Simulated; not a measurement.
# SrGe2Cd2, r2SCAN: a self-consistent calculation at fixed positions

Program: an electronic-structure code (development build), plane waves with its own PAW datasets. The cell matches entry 7222881 of the Crystallography Open Database, at 1.022 times its volume per atom.

## Input

Lengths are in Å, energies in eV and positions fractional. Keys for the starting density, mixing and convergence are left out.

```yaml
crystal:
  lattice:
    - [0.0, 4.593514, 0.0]
    - [4.593514, 0.0, 0.0]
    - [2.296757, 2.296757, -5.857737]
  atoms:
    - { symbol: Sr, position: [0.0, 0.0, 0.0] }
    - { symbol: Ge, position: [0.391, 0.391, 0.218] }
    - { symbol: Ge, position: [0.609, 0.609, 0.782] }
    - { symbol: Cd, position: [0.75, 0.25, 0.5] }
    - { symbol: Cd, position: [0.25, 0.75, 0.5] }
kpoints:
  mp_grid: { grid: [4, 4, 3], shift: [0.5, 0.5, 0.0] }
magnetization:
  spin_polarized: false
scf:
  occupations: { method: fermi_dirac, width: 0.0388 }
  lower_state_search: "off"
hamiltonian:
  pseudopotentials: { kind: paw }
  xc: r2scan
basis:
  ecutwfc: 500
```

## Result

- Free energy: -28699.1293 eV per cell, -5739.8259 eV per atom (its zero depends on the PAW datasets)
- Energy extrapolated to zero smearing: -28699.1251 eV per cell
- Valence electrons: 78
- k-points at the start of the run: 16
- Spin: not polarised

Electrons near each atom are the smooth valence density's integral over a sphere (radii in Å: Sr 1.40, Ge 1.40, Cd 1.40). The spheres may overlap, only waves up to 11 Å⁻¹ are summed, and the values aren't ionic charges.

| Atom | Electrons |
|---|---|
| Sr 1 | 7.92 |
| Ge 2 | 12.90 |
| Ge 3 | 12.90 |
| Cd 4 | 18.72 |
| Cd 5 | 18.72 |

Long-wave Fourier components of the smooth valence density, as its integral over the cell times exp(-iG·r), in electrons:

| h k l | d, Å | Re | Im |
|---|---|---|---|
| 0 0 1 | 5.858 | -22.8 | 0.00 |
| 0 1 0 | 4.277 | -11.4 | 0.00 |
| 0 1 1 | 4.277 | -11.4 | 0.00 |
| 1 0 0 | 4.277 | -11.4 | 0.00 |
| 1 0 1 | 4.277 | -11.4 | 0.00 |
| 1 1 1 | 3.248 | -3.21 | 0.00 |
| 1 -1 0 | 3.248 | -3.17 | 0.00 |
| 0 1 2 | 2.975 | 13.6 | 0.00 |
| 0 1 -1 | 2.975 | 13.6 | 0.00 |
| 1 0 2 | 2.975 | 13.6 | 0.00 |
| 1 0 -1 | 2.975 | 13.6 | 0.00 |
| 0 0 2 | 2.929 | 13.1 | 0.00 |
| 1 1 0 | 2.841 | 33.9 | 0.00 |
| 1 1 2 | 2.841 | 34.0 | 0.00 |

This state isn't known to be the ground state.
